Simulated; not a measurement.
# I2Na2O8, a composed functional: a self-consistent calculation at fixed positions

Program: an electronic-structure code (development build), plane waves with its own PAW datasets. The cell matches entry 2106357 of the Crystallography Open Database, at 1.004 times its volume per atom.

## Input

Lengths are in Å, energies in eV and positions fractional. Keys for the starting density, mixing and convergence are left out.

```yaml
crystal:
  lattice:
    - [-2.67179591, 2.67179591, 5.98087796]
    - [2.67179591, -2.67179591, 5.98087796]
    - [2.67179591, 2.67179591, -5.98087796]
  atoms:
    - { symbol: I, position: [0.0, 0.0, 0.0] }
    - { symbol: I, position: [0.75, 0.25, 0.5] }
    - { symbol: Na, position: [0.5, 0.5, 0.0] }
    - { symbol: Na, position: [0.25, 0.75, 0.5] }
    - { symbol: O, position: [0.2307, 0.8465, 0.916] }
    - { symbol: O, position: [0.5965, 0.1805, 0.1158] }
    - { symbol: O, position: [0.9305, 0.3147, 0.084] }
    - { symbol: O, position: [0.0647, 0.4807, 0.8842] }
    - { symbol: O, position: [0.5193, 0.4035, 0.584] }
    - { symbol: O, position: [0.1535, 0.0695, 0.3842] }
    - { symbol: O, position: [0.8195, 0.9353, 0.416] }
    - { symbol: O, position: [0.6853, 0.7693, 0.6158] }
kpoints:
  mp_grid: { grid: [4, 4, 5], shift: [0.0, 0.0, 0.0] }
magnetization:
  spin_polarized: false
scf:
  occupations: { method: fermi_dirac }
  lower_state_search: "off"
hamiltonian:
  pseudopotentials: { kind: paw }
  xc: { exchange: r2scan, correlation: pbe }
basis:
  ecutwfc: 500
```

## Result

- Free energy: -22569.1256 eV per cell, -1880.7605 eV per atom (its zero depends on the PAW datasets)
- Energy extrapolated to zero smearing: -22569.1256 eV per cell
- Valence electrons: 100
- k-points at the start of the run: 42
- Spin: not polarised

Electrons near each atom are the smooth valence density's integral over a sphere (radii in Å: I 1.40, Na 1.40, O 0.95). The spheres may overlap, only waves up to 11 Å⁻¹ are summed, and the values aren't ionic charges.

| Atom | Electrons |
|---|---|
| I 1 | 16.78 |
| I 2 | 16.78 |
| Na 3 | 8.20 |
| Na 4 | 8.20 |
| O 5 | 5.78 |
| O 6 | 5.78 |
| O 7 | 5.78 |
| O 8 | 5.78 |
| O 9 | 5.78 |
| O 10 | 5.78 |
| O 11 | 5.78 |
| O 12 | 5.78 |

Long-wave Fourier components of the smooth valence density, as its integral over the cell times exp(-iG·r), in electrons:

| h k l | d, Å | Re | Im |
|---|---|---|---|
| 0 1 0 | 4.879 | 9.32 | -9.32 |
| 0 1 -1 | 4.879 | 9.32 | 9.32 |
| 1 0 0 | 4.879 | 9.32 | 9.32 |
| 1 0 -1 | 4.879 | 9.32 | -9.32 |
| 1 2 -1 | 3.196 | 8.22 | 8.22 |
| 1 2 -2 | 3.196 | 8.22 | -8.22 |
| 2 1 -1 | 3.196 | 8.22 | -8.22 |
| 2 1 -2 | 3.196 | 8.22 | 8.22 |
| 0 2 -1 | 3.194 | 35.1 | 0.00 |
| 1 1 0 | 3.194 | 35.1 | 0.00 |
| 2 0 -1 | 3.194 | 35.1 | 0.00 |
| 1 1 -2 | 3.194 | 35.1 | 0.00 |
| 2 2 -2 | 2.990 | 17.2 | 0.00 |
| 1 -1 1 | 2.672 | 9.09 | 0.00 |

This state isn't known to be the ground state.
